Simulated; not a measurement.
# Cl2Y2, a composed functional: a self-consistent calculation at fixed positions

Program: an electronic-structure code (development build), plane waves with its own PAW datasets. The cell is strained, with displaced atoms. It was generated, and needn't be a real material.

## Input

Lengths are in Å, energies in eV and positions fractional. Keys for the starting density, mixing and convergence are left out.

```yaml
crystal:
  lattice:
    - [3.826549, 0.007866, 0.006584]
    - [-1.906462, 3.301636, 0.017808]
    - [0.011558, -2.144134, 9.397831]
  atoms:
    - { symbol: Cl, position: [0.411147, 0.789308, 0.168917] }
    - { symbol: Cl, position: [0.624368, 0.210658, 0.838717] }
    - { symbol: "Y", position: [0.216962, 0.460355, 0.650787] }
    - { symbol: "Y", position: [0.813632, 0.57449, 0.345686] }
kpoints:
  mp_grid: { grid: [6, 6, 2], shift: [0.5, 0.0, 0.5] }
magnetization:
  spin_polarized: false
scf:
  occupations: { method: fermi_dirac }
  lower_state_search: "off"
hamiltonian:
  pseudopotentials: { kind: paw }
  xc: { exchange: r2scan, correlation: pbesol }
basis:
  ecutwfc: 500
```

## Result

- Free energy: -9913.2288 eV per cell, -2478.3072 eV per atom (its zero depends on the PAW datasets)
- Energy extrapolated to zero smearing: -9913.1439 eV per cell
- Valence electrons: 36
- k-points at the start of the run: 36
- Spin: not polarised

Electrons near each atom are the smooth valence density's integral over a sphere (radii in Å: Cl 1.28, Y 1.40). The spheres may overlap, only waves up to 11 Å⁻¹ are summed, and the values aren't ionic charges.

| Atom | Electrons |
|---|---|
| Cl 1 | 6.30 |
| Cl 2 | 6.27 |
| Y 3 | 8.72 |
| Y 4 | 8.74 |

Long-wave Fourier components of the smooth valence density, as its integral over the cell times exp(-iG·r), in electrons:

| h k l | d, Å | Re | Im |
|---|---|---|---|
| 0 0 1 | 9.411 | -4.86 | -0.28 |
| 0 0 2 | 4.706 | -9.95 | 0.17 |
| 1 0 0 | 3.299 | -2.75 | 0.37 |
| 1 -1 0 | 3.285 | -5.58 | 0.71 |
| 0 1 -1 | 3.278 | -2.74 | -0.49 |
| 0 1 0 | 3.227 | -8.49 | 1.15 |
| 1 0 -1 | 3.223 | -9.50 | 1.05 |
| 1 -1 1 | 3.216 | -8.53 | -0.36 |
| 0 0 3 | 3.137 | 2.96 | 0.90 |
| 1 0 1 | 3.013 | -0.29 | 0.35 |
| 1 -1 -1 | 2.998 | 1.55 | 0.62 |
| 0 1 -2 | 2.979 | -0.19 | -1.21 |
| 0 1 1 | 2.869 | 14.4 | -0.92 |
| 1 0 -2 | 2.849 | 13.7 | -1.31 |

This state isn't known to be the ground state.
